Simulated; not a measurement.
# Ru2F6, LDA +U with spin-orbit coupling: a self-consistent calculation at fixed positions

Program: an electronic-structure code (development build), plane waves with its own PAW datasets. The cell matches entry 2310598 of the Crystallography Open Database, at 1.035 times its volume per atom.

## Input

Lengths are in Å, energies in eV and positions fractional. Keys for the starting density, mixing and convergence are left out.

```yaml
crystal:
  lattice:
    - [0.0, -2.827405, 4.152108]
    - [2.306694, -1.635038, -4.152108]
    - [3.163087, 1.635038, 4.152108]
  atoms:
    - { symbol: Ru, position: [0.0, 0.0, 0.0], spin: 2, spin_axis: [0.57828, 0.29892, 0.7591] }
    - { symbol: Ru, position: [0.5, 0.5, 0.5], spin: 2, spin_axis: [0.57828, 0.29892, 0.7591] }
    - { symbol: F, position: [0.4, 0.9, 0.75] }
    - { symbol: F, position: [0.1, 0.25, 0.75] }
    - { symbol: F, position: [0.75, 0.6, 0.75] }
    - { symbol: F, position: [0.6, 0.1, 0.25] }
    - { symbol: F, position: [0.9, 0.75, 0.25] }
    - { symbol: F, position: [0.25, 0.4, 0.25] }
kpoints:
  mp_grid: { grid: [4, 4, 4], shift: [0.0, 0.0, 0.0] }
magnetization:
  noncollinear: true
  spin_orbit: true
scf:
  occupations: { method: fermi_dirac }
hamiltonian:
  pseudopotentials: { kind: paw_fr }
  xc: lda
  hubbard:
    projectors: all-electron-ortho-atomic
    sites: [{ species: Ru, l: d, u_eff: 2.4 }]
total_charge: -1
basis:
  ecutwfc: 420
```

## Result

- Free energy: -16267.3949 eV per cell, -2033.4244 eV per atom (its zero depends on the PAW datasets)
- Energy extrapolated to zero smearing: -16267.3602 eV per cell
- Valence electrons: 75
- k-points at the start of the run: 24
- Spin: spinor wavefunctions
- Total spin moment of the cell: about (-0.2, -0.1, 0.8) μB

Electrons near each atom are the smooth valence density's integral over a sphere (radii in Å: Ru 1.40, F 0.96). The spheres may overlap, only waves up to 11 Å⁻¹ are summed, and the values aren't ionic charges. The spin moments are the program's own, under a smooth weight round each atom that overlaps its neighbours', so an atom can show some of a neighbour's spin and they needn't add up to the total.

| Atom | Electrons | Spin moment (x, y, z), μB |
|---|---|---|
| Ru 1 | 15.55 | -0.07, -0.04, 0.27 |
| Ru 2 | 15.55 | -0.08, -0.04, 0.27 |
| F 3 | 6.74 | -0.03, -0.02, 0.05 |
| F 4 | 6.74 | -0.01, 0.00, 0.05 |
| F 5 | 6.74 | 0.00, -0.01, 0.05 |
| F 6 | 6.74 | -0.03, -0.02, 0.05 |
| F 7 | 6.74 | -0.01, 0.00, 0.05 |
| F 8 | 6.74 | 0.00, -0.01, 0.05 |

Eigenvalues of the Hubbard occupation matrices (spin and orbital together):

- Ru 1 4d: 0.26 0.26 0.27 0.27 0.64 0.97 0.98 0.98 0.98 0.99
- Ru 2 4d: 0.26 0.26 0.27 0.27 0.64 0.97 0.98 0.98 0.98 0.99

Long-wave Fourier components of the smooth valence density, as its integral over the cell times exp(-iG·r), in electrons:

| h k l | d, Å | Re | Im |
|---|---|---|---|
| 1 -1 0 | 3.688 | 24.3 | 0.00 |
| 0 1 -1 | 3.688 | 24.3 | 0.00 |
| 1 0 1 | 3.688 | 24.3 | 0.00 |
| 0 1 1 | 2.717 | 15.7 | 0.00 |
| 1 0 -1 | 2.717 | 15.7 | 0.00 |
| 1 -1 2 | 2.717 | 15.7 | 0.00 |
| 1 1 0 | 2.512 | 1.62 | 0.00 |
| 1 -2 1 | 2.512 | 1.62 | 0.00 |
| 2 -1 1 | 2.512 | 1.62 | 0.00 |
| 0 0 2 | 2.319 | -12.7 | 0.00 |
| 1 1 -1 | 2.209 | -22.4 | 0.00 |
| 1 1 1 | 2.209 | 22.4 | 0.00 |
| 1 -2 0 | 2.209 | -22.4 | 0.00 |
| 2 -1 0 | 2.209 | 22.4 | 0.00 |

This state isn't known to be the ground state.
